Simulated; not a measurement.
# KIr4SO7, a composed functional: a self-consistent calculation at fixed positions

Program: an electronic-structure code (development build), plane waves with its own PAW datasets. The cell is a crystal's, with a point defect. It was generated, and needn't be a real material.

## Input

Lengths are in Å, energies in eV and positions fractional. Keys for the starting density, mixing and convergence are left out.

```yaml
crystal:
  lattice:
    - [-0.00782, -0.020344, 3.25912]
    - [5.341408, -5.274306, 1.64954]
    - [5.248996, 5.174074, -1.67449]
  atoms:
    - { symbol: K, position: [0.585402, 0.018115, 0.984144] }
    - { symbol: Ir, position: [0.166689, 0.19167, 0.534286] }
    - { symbol: Ir, position: [0.4267, 0.474408, 0.191979] }
    - { symbol: Ir, position: [0.828971, 0.819559, 0.485211] }
    - { symbol: Ir, position: [0.628192, 0.530082, 0.795613] }
    - { symbol: S, position: [0.624517, 0.30873, 0.401236] }
    - { symbol: O, position: [0.818457, 0.63418, 0.232517] }
    - { symbol: O, position: [0.50126, 0.72803, 0.60532] }
    - { symbol: O, position: [0.122631, 0.414648, 0.73508] }
    - { symbol: O, position: [0.780278, 0.051456, 0.617305] }
    - { symbol: O, position: [0.943328, 0.361568, 0.02592] }
    - { symbol: O, position: [0.128867, 0.955658, 0.338657] }
    - { symbol: O, position: [0.112833, 0.620971, 0.957909] }
kpoints:
  mp_grid: { grid: [6, 3, 3], shift: [0.5, 0.5, 0.5] }
magnetization:
  spin_polarized: false
scf:
  occupations: { method: fermi_dirac, width: 0.052 }
  lower_state_search: "off"
hamiltonian:
  pseudopotentials: { kind: paw }
  xc: { exchange: { rpbe: 0.13, rpw86: 0.87 }, correlation: pbe }
basis:
  ecutwfc: 420
```

## Result

- Free energy: -54479.4184 eV per cell, -4190.7245 eV per atom (its zero depends on the PAW datasets)
- Energy extrapolated to zero smearing: -54479.3856 eV per cell
- Valence electrons: 125
- k-points at the start of the run: 27
- Spin: not polarised

Electrons near each atom are the smooth valence density's integral over a sphere (radii in Å: K 1.40, Ir 1.40, S 1.32, O 0.95). The spheres may overlap, only waves up to 11 Å⁻¹ are summed, and the values aren't ionic charges.

| Atom | Electrons |
|---|---|
| K 1 | 7.80 |
| Ir 2 | 16.74 |
| Ir 3 | 16.52 |
| Ir 4 | 16.25 |
| Ir 5 | 16.46 |
| S 6 | 7.12 |
| O 7 | 5.61 |
| O 8 | 5.79 |
| O 9 | 5.80 |
| O 10 | 5.78 |
| O 11 | 5.58 |
| O 12 | 5.55 |
| O 13 | 5.67 |

Long-wave Fourier components of the smooth valence density, as its integral over the cell times exp(-iG·r), in electrons:

| h k l | d, Å | Re | Im |
|---|---|---|---|
| 0 1 0 | 7.501 | -18.7 | 0.57 |
| 0 0 1 | 7.359 | -17.3 | 2.99 |
| 0 1 1 | 5.294 | -23.2 | -1.82 |
| 0 1 -1 | 5.213 | -25.6 | 0.33 |
| 0 2 0 | 3.751 | 13.3 | -0.69 |
| 0 0 2 | 3.680 | 9.21 | -5.92 |
| 0 2 1 | 3.363 | 34.9 | -2.97 |
| 0 1 2 | 3.324 | 23.0 | -1.40 |
| 0 2 -1 | 3.321 | 17.2 | -3.18 |
| 0 1 -2 | 3.284 | 34.6 | -4.28 |
| 1 1 -1 | 3.122 | -5.95 | 9.78 |
| 1 0 -1 | 3.119 | -4.00 | -0.69 |
| 1 1 0 | 3.110 | -4.18 | -0.95 |
| 1 0 0 | 3.099 | -0.20 | 8.38 |

This state isn't known to be the ground state.
